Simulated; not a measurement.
# Pd4Ce2In2, r2SCAN with spin-orbit coupling: a self-consistent calculation at fixed positions

Program: an electronic-structure code (development build), plane waves with its own PAW datasets. The cell matches entry 1528222 of the Crystallography Open Database, at 0.996 times its volume per atom.

## Input

Lengths are in Å, energies in eV and positions fractional. Keys for the starting density, mixing and convergence are left out.

```yaml
crystal:
  lattice:
    - [2.310822, 4.002459, 0.0]
    - [-2.310822, 4.002459, 0.0]
    - [0.0, 0.0, 9.186458]
  atoms:
    - { symbol: Pd, position: [0.3333, 0.3334, 0.5775] }
    - { symbol: Pd, position: [0.6666, 0.6667, 0.0775] }
    - { symbol: Pd, position: [0.3333, 0.3334, 0.9225] }
    - { symbol: Pd, position: [0.6667, 0.6667, 0.4225] }
    - { symbol: Ce, position: [0.3333, 0.3334, 0.25] }
    - { symbol: Ce, position: [0.6666, 0.6667, 0.75] }
    - { symbol: In, position: [0.0, 0.0, 0.0] }
    - { symbol: In, position: [0.0, 0.0, 0.5] }
kpoints:
  mp_grid: { grid: [5, 5, 2], shift: [0.0, 0.0, 0.0] }
magnetization:
  noncollinear: true
  spin_orbit: true
scf:
  occupations: { method: fermi_dirac }
hamiltonian:
  pseudopotentials: { kind: paw_fr }
  xc: r2scan
basis:
  ecutwfc: 500
```

## Result

- Free energy: -52274.6789 eV per cell, -6534.3349 eV per atom (its zero depends on the PAW datasets)
- Energy extrapolated to zero smearing: -52274.4539 eV per cell
- Valence electrons: 122
- k-points at the start of the run: 26
- Spin: spinor wavefunctions, with every site's spin moment under 0.01 μB

Electrons near each atom are the smooth valence density's integral over a sphere (radii in Å: Pd 1.40, Ce 1.40, In 1.40). The spheres may overlap, only waves up to 11 Å⁻¹ are summed, and the values aren't ionic charges.

| Atom | Electrons |
|---|---|
| Pd 1 | 17.38 |
| Pd 2 | 17.38 |
| Pd 3 | 17.38 |
| Pd 4 | 17.38 |
| Ce 5 | 9.26 |
| Ce 6 | 9.26 |
| In 7 | 11.62 |
| In 8 | 11.62 |

Long-wave Fourier components of the smooth valence density, as its integral over the cell times exp(-iG·r), in electrons:

| h k l | d, Å | Re | Im |
|---|---|---|---|
| 0 0 2 | 4.593 | 38.2 | 0.00 |
| 0 1 0 | 4.003 | -16.1 | 0.01 |
| 1 0 0 | 4.003 | -16.1 | -0.01 |
| 1 1 0 | 4.003 | -16.1 | 0.00 |
| 0 1 1 | 3.669 | 11.3 | 0.00 |
| 0 1 -1 | 3.669 | -11.3 | 0.00 |
| 1 0 1 | 3.669 | 11.3 | 0.00 |
| 1 0 -1 | 3.669 | -11.3 | 0.00 |
| 1 1 1 | 3.669 | -11.3 | 0.00 |
| 1 1 -1 | 3.669 | 11.3 | -0.01 |
| 0 1 2 | 3.018 | 6.59 | 0.00 |
| 0 1 -2 | 3.018 | 6.59 | 0.00 |
| 1 0 2 | 3.018 | 6.59 | 0.00 |
| 1 0 -2 | 3.018 | 6.60 | -0.01 |

A later search on this cell and these settings reached a lower state, so the state above isn't the ground state. An open f shell has many self-consistent states, and a run often ends in a higher one.
